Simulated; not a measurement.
# Ni2Pt2, HSE06: a self-consistent calculation at fixed positions

Program: an electronic-structure code (development build), plane waves with its own PAW datasets. The cell is a known structure type with other elements put in, at an estimated volume. It was generated, and needn't be a real material.

## Input

Lengths are in Å, energies in eV and positions fractional. Keys for the starting density, mixing and convergence are left out.

```yaml
crystal:
  lattice:
    - [1.642343, 2.844618, 0.0]
    - [-1.642343, 2.844618, 0.0]
    - [0.0, 0.0, 4.530602]
  atoms:
    - { symbol: Ni, position: [0.0, 0.0, 0.0] }
    - { symbol: Ni, position: [0.0, 0.0, 0.5] }
    - { symbol: Pt, position: [0.33333, 0.33334, 0.25] }
    - { symbol: Pt, position: [0.66666, 0.66667, 0.75] }
kpoints:
  mp_grid: { grid: [4, 4, 3], shift: [0, 0, 0] }
magnetization:
  spin_polarized: false
scf:
  occupations: { method: fermi_dirac }
hamiltonian:
  pseudopotentials: { kind: paw }
  xc: hse06
basis:
  ecutwfc: 420
```

## Result

The hybrid ran on the mesh above. Its free energy and density were then corrected to a 6×6×4 mesh, by adding the change that a PBE run showed between the two meshes.

- Free energy: -36718.8789 eV per cell, -9179.7197 eV per atom (its zero depends on the PAW datasets)
- Valence electrons: 72
- k-points at the start of the run: 8
- Spin: not polarised

Electrons near each atom are the smooth valence density's integral over a sphere (radii in Å: Ni 1.38, Pt 1.40). The spheres may overlap, only waves up to 11 Å⁻¹ are summed, and the values aren't ionic charges.

| Atom | Electrons |
|---|---|
| Ni 1 | 19.85 |
| Ni 2 | 19.85 |
| Pt 3 | 17.98 |
| Pt 4 | 17.98 |

Long-wave Fourier components of the smooth valence density, as its integral over the cell times exp(-iG·r), in electrons:

| h k l | d, Å | Re | Im |
|---|---|---|---|
| 1 0 0 | 2.845 | 16.3 | 0.00 |
| 0 1 0 | 2.845 | 16.3 | 0.00 |
| 1 1 0 | 2.845 | 16.3 | 0.00 |
| 0 1 1 | 2.409 | -14.7 | 0.00 |
| 0 1 -1 | 2.409 | 14.7 | 0.00 |
| 1 0 1 | 2.409 | -14.7 | 0.00 |
| 1 0 -1 | 2.409 | 14.7 | 0.00 |
| 1 1 1 | 2.409 | 14.7 | 0.00 |
| 1 1 -1 | 2.409 | -14.7 | 0.00 |
| 0 0 2 | 2.265 | 7.55 | 0.00 |
| 1 0 2 | 1.772 | 23.8 | 0.00 |
| 1 0 -2 | 1.772 | 23.8 | 0.00 |
| 0 1 2 | 1.772 | 23.8 | 0.00 |
| 0 1 -2 | 1.772 | 23.8 | 0.00 |

This state isn't known to be the ground state.
